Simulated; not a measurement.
# NaBeH3, PBE: a self-consistent calculation at fixed positions

Program: an electronic-structure code (development build), plane waves with its own PAW datasets. The cell is strained, with displaced atoms. It was generated, and needn't be a real material.

## Input

Lengths are in Å, energies in eV and positions fractional. Keys for the starting density, mixing and convergence are left out.

```yaml
crystal:
  lattice:
    - [3.291808, -0.007811, 0.010926]
    - [-0.007811, 3.292039, -0.004483]
    - [0.010926, -0.004483, 3.296945]
  atoms:
    - { symbol: Na, position: [0.525671, 0.555942, 0.48169] }
    - { symbol: Be, position: [0.965741, 0.956988, 0.980846] }
    - { symbol: H, position: [0.039008, 0.065284, 0.424925] }
    - { symbol: H, position: [0.48225, 0.015436, 0.993514] }
    - { symbol: H, position: [0.000195, 0.530789, 0.982654] }
kpoints:
  mp_grid: { grid: [6, 6, 6], shift: [0.5, 0.0, 0.5] }
magnetization:
  spin_polarized: false
scf:
  occupations: { method: fermi_dirac, width: 0.0647 }
  lower_state_search: "off"
hamiltonian:
  pseudopotentials: { kind: paw }
  xc: pbe
basis:
  ecutwfc: 420
```

## Result

- Free energy: -1626.7103 eV per cell, -325.3421 eV per atom (its zero depends on the PAW datasets)
- Energy extrapolated to zero smearing: -1626.7103 eV per cell
- Valence electrons: 14
- k-points at the start of the run: 108
- Spin: not polarised

Electrons near each atom are the smooth valence density's integral over a sphere (radii in Å: Na 1.40, Be 1.31, H 0.66). The spheres may overlap, only waves up to 11 Å⁻¹ are summed, and the values aren't ionic charges.

| Atom | Electrons |
|---|---|
| Na 1 | 8.48 |
| Be 2 | 2.29 |
| H 3 | 0.71 |
| H 4 | 0.71 |
| H 5 | 0.74 |

Long-wave Fourier components of the smooth valence density, as its integral over the cell times exp(-iG·r), in electrons:

| h k l | d, Å | Re | Im |
|---|---|---|---|
| 0 0 1 | 3.297 | -5.29 | -0.97 |
| 0 1 0 | 3.292 | -5.09 | 2.41 |
| 1 0 0 | 3.292 | -5.37 | 1.02 |
| 1 0 1 | 2.337 | 5.50 | -0.39 |
| 1 -1 0 | 2.333 | 5.36 | 0.91 |
| 0 1 -1 | 2.333 | 5.08 | -1.94 |
| 0 1 1 | 2.326 | 5.26 | -1.30 |
| 1 1 0 | 2.322 | 4.55 | -2.95 |
| 1 0 -1 | 2.322 | 5.38 | -1.23 |
| 1 -1 1 | 1.911 | -6.12 | -2.15 |
| 1 1 1 | 1.901 | -6.10 | 2.09 |
| 1 -1 -1 | 1.899 | -6.43 | -0.36 |
| 1 1 -1 | 1.896 | -5.23 | 3.67 |
| 0 0 2 | 1.648 | 5.21 | 1.41 |

This state isn't known to be the ground state.
